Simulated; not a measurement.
# Au4Gd4S8, a composed functional: a self-consistent calculation at fixed positions

Program: an electronic-structure code (development build), plane waves with its own PAW datasets. The cell is a known structure type with other elements put in, at an estimated volume. It was generated, and needn't be a real material.

## Input

Lengths are in Å, energies in eV and positions fractional. Keys for the starting density, mixing and convergence are left out.

```yaml
crystal:
  lattice:
    - [6.501841, 0.0, 0.0]
    - [0.0, 7.128113, 0.0]
    - [-0.981811, 0.0, 6.747415]
  atoms:
    - { symbol: Au, position: [0.40991, 0.15557, 0.4384] }
    - { symbol: Au, position: [0.59009, 0.65557, 0.0616] }
    - { symbol: Au, position: [0.59009, 0.84443, 0.5616] }
    - { symbol: Au, position: [0.40991, 0.34443, 0.9384] }
    - { symbol: Gd, position: [0.80621, 0.05042, 0.19696] }
    - { symbol: Gd, position: [0.19379, 0.55042, 0.30304] }
    - { symbol: Gd, position: [0.19379, 0.94958, 0.80304] }
    - { symbol: Gd, position: [0.80621, 0.44958, 0.69696] }
    - { symbol: S, position: [0.4096, 0.6154, 0.7161] }
    - { symbol: S, position: [0.5904, 0.1154, 0.7839] }
    - { symbol: S, position: [0.5904, 0.3846, 0.2839] }
    - { symbol: S, position: [0.4096, 0.8846, 0.2161] }
    - { symbol: S, position: [0.0748, 0.2283, 0.4999] }
    - { symbol: S, position: [0.9252, 0.7283, 0.0001] }
    - { symbol: S, position: [0.9252, 0.7717, 0.5001] }
    - { symbol: S, position: [0.0748, 0.2717, 0.9999] }
kpoints:
  mp_grid: { grid: [3, 3, 3], shift: [0.5, 0.0, 0.5] }
magnetization:
  spin_polarized: false
scf:
  occupations: { method: fermi_dirac }
  lower_state_search: "off"
hamiltonian:
  pseudopotentials: { kind: paw }
  xc: { exchange: b88, correlation: lyp }
basis:
  ecutwfc: 420
```

## Result

- Free energy: -97358.7478 eV per cell, -6084.9217 eV per atom (its zero depends on the PAW datasets)
- Energy extrapolated to zero smearing: -97357.9887 eV per cell
- Valence electrons: 196
- k-points at the start of the run: 10
- Spin: not polarised

Electrons near each atom are the smooth valence density's integral over a sphere (radii in Å: Au 1.40, Gd 1.40, S 1.32). The spheres may overlap, only waves up to 11 Å⁻¹ are summed, and the values aren't ionic charges.

| Atom | Electrons |
|---|---|
| Au 1 | 18.20 |
| Au 2 | 18.20 |
| Au 3 | 18.20 |
| Au 4 | 18.20 |
| Gd 5 | 15.84 |
| Gd 6 | 15.84 |
| Gd 7 | 15.84 |
| Gd 8 | 15.84 |
| S 9 | 5.61 |
| S 10 | 5.61 |
| S 11 | 5.61 |
| S 12 | 5.61 |
| S 13 | 5.54 |
| S 14 | 5.54 |
| S 15 | 5.54 |
| S 16 | 5.54 |

Long-wave Fourier components of the smooth valence density, as its integral over the cell times exp(-iG·r), in electrons:

| h k l | d, Å | Re | Im |
|---|---|---|---|
| 1 0 0 | 6.434 | -34.4 | 0.00 |
| 0 1 1 | 4.900 | -14.3 | 0.00 |
| 0 1 -1 | 4.900 | -14.3 | 0.00 |
| 1 1 0 | 4.776 | -12.8 | 0.00 |
| 1 -1 0 | 4.776 | 12.8 | 0.00 |
| 1 1 -1 | 4.111 | -4.44 | 0.00 |
| 1 -1 -1 | 4.111 | -4.44 | 0.00 |
| 1 1 1 | 3.716 | 55.2 | 0.00 |
| 1 -1 1 | 3.716 | 55.2 | 0.00 |
| 0 2 0 | 3.564 | 6.93 | 0.00 |
| 0 0 2 | 3.374 | 1.67 | 0.00 |
| 2 0 0 | 3.217 | -0.68 | 0.00 |
| 1 0 -2 | 3.182 | -63.4 | 0.00 |
| 0 2 1 | 3.151 | -30.4 | 0.00 |

This state isn't known to be the ground state.
